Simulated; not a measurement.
# Tl3Ru3Gd3, r2SCAN: a self-consistent calculation at fixed positions

Program: an electronic-structure code (development build), plane waves with its own PAW datasets. The cell is a known structure type with other elements put in, then strained and with its atoms displaced. It was generated, and needn't be a real material.

## Input

Lengths are in Å, energies in eV and positions fractional. Keys for the starting density, mixing and convergence are left out.

```yaml
crystal:
  lattice:
    - [3.936867, 6.612125, -0.068044]
    - [-3.770962, 6.51634, -0.180154]
    - [0.054958, -0.070246, 3.693874]
  atoms:
    - { symbol: Tl, position: [0.22476, 0.759755, 0.998243] }
    - { symbol: Tl, position: [0.762888, 0.041615, 0.970294] }
    - { symbol: Tl, position: [0.00862, 0.244278, 0.095446] }
    - { symbol: Ru, position: [0.973828, 0.017712, 0.524613] }
    - { symbol: Ru, position: [0.352547, 0.330286, 0.951015] }
    - { symbol: Ru, position: [0.671553, 0.686388, 0.989112] }
    - { symbol: Gd, position: [0.589132, 0.409226, 0.537407] }
    - { symbol: Gd, position: [0.421, 0.010071, 0.515608] }
    - { symbol: Gd, position: [0.959885, 0.604738, 0.522792] }
kpoints:
  mp_grid: { grid: [3, 3, 5], shift: [0.0, 0.5, 0.5] }
magnetization:
  spin_polarized: false
scf:
  occupations: { method: methfessel_paxton, width: 0.1193 }
hamiltonian:
  pseudopotentials: { kind: paw }
  xc: r2scan
basis:
  ecutwfc: 500
```

## Result

- Free energy: -80060.3530 eV per cell, -8895.5948 eV per atom (its zero depends on the PAW datasets)
- Energy extrapolated to zero smearing: -80060.3558 eV per cell
- Valence electrons: 141
- k-points at the start of the run: 23
- Spin: not polarised

Electrons near each atom are the smooth valence density's integral over a sphere (radii in Å: Tl 1.40, Ru 1.40, Gd 1.40). The spheres may overlap, only waves up to 11 Å⁻¹ are summed, and the values aren't ionic charges.

| Atom | Electrons |
|---|---|
| Tl 1 | 11.50 |
| Tl 2 | 11.90 |
| Tl 3 | 11.62 |
| Ru 4 | 15.77 |
| Ru 5 | 15.19 |
| Ru 6 | 15.22 |
| Gd 7 | 16.02 |
| Gd 8 | 15.98 |
| Gd 9 | 16.02 |

Long-wave Fourier components of the smooth valence density, as its integral over the cell times exp(-iG·r), in electrons:

| h k l | d, Å | Re | Im |
|---|---|---|---|
| 1 0 0 | 6.719 | 0.67 | 7.87 |
| 0 1 0 | 6.569 | 3.64 | -3.73 |
| 1 1 0 | 6.559 | 1.12 | 2.91 |
| 1 -1 0 | 3.852 | 12.4 | -10.2 |
| 2 1 0 | 3.846 | 12.5 | 2.86 |
| 1 2 0 | 3.761 | 14.3 | -11.6 |
| 0 0 1 | 3.691 | -1.85 | 8.78 |
| 2 0 0 | 3.360 | 15.3 | 7.67 |
| 0 2 0 | 3.284 | 7.57 | -6.51 |
| 0 1 -1 | 3.281 | -3.40 | 2.67 |
| 2 2 0 | 3.280 | 21.7 | 10.8 |
| 1 1 -1 | 3.271 | 6.54 | 1.43 |
| 1 0 1 | 3.244 | -6.04 | -10.5 |
| 1 0 -1 | 3.226 | -3.66 | 2.25 |

This state isn't known to be the ground state.
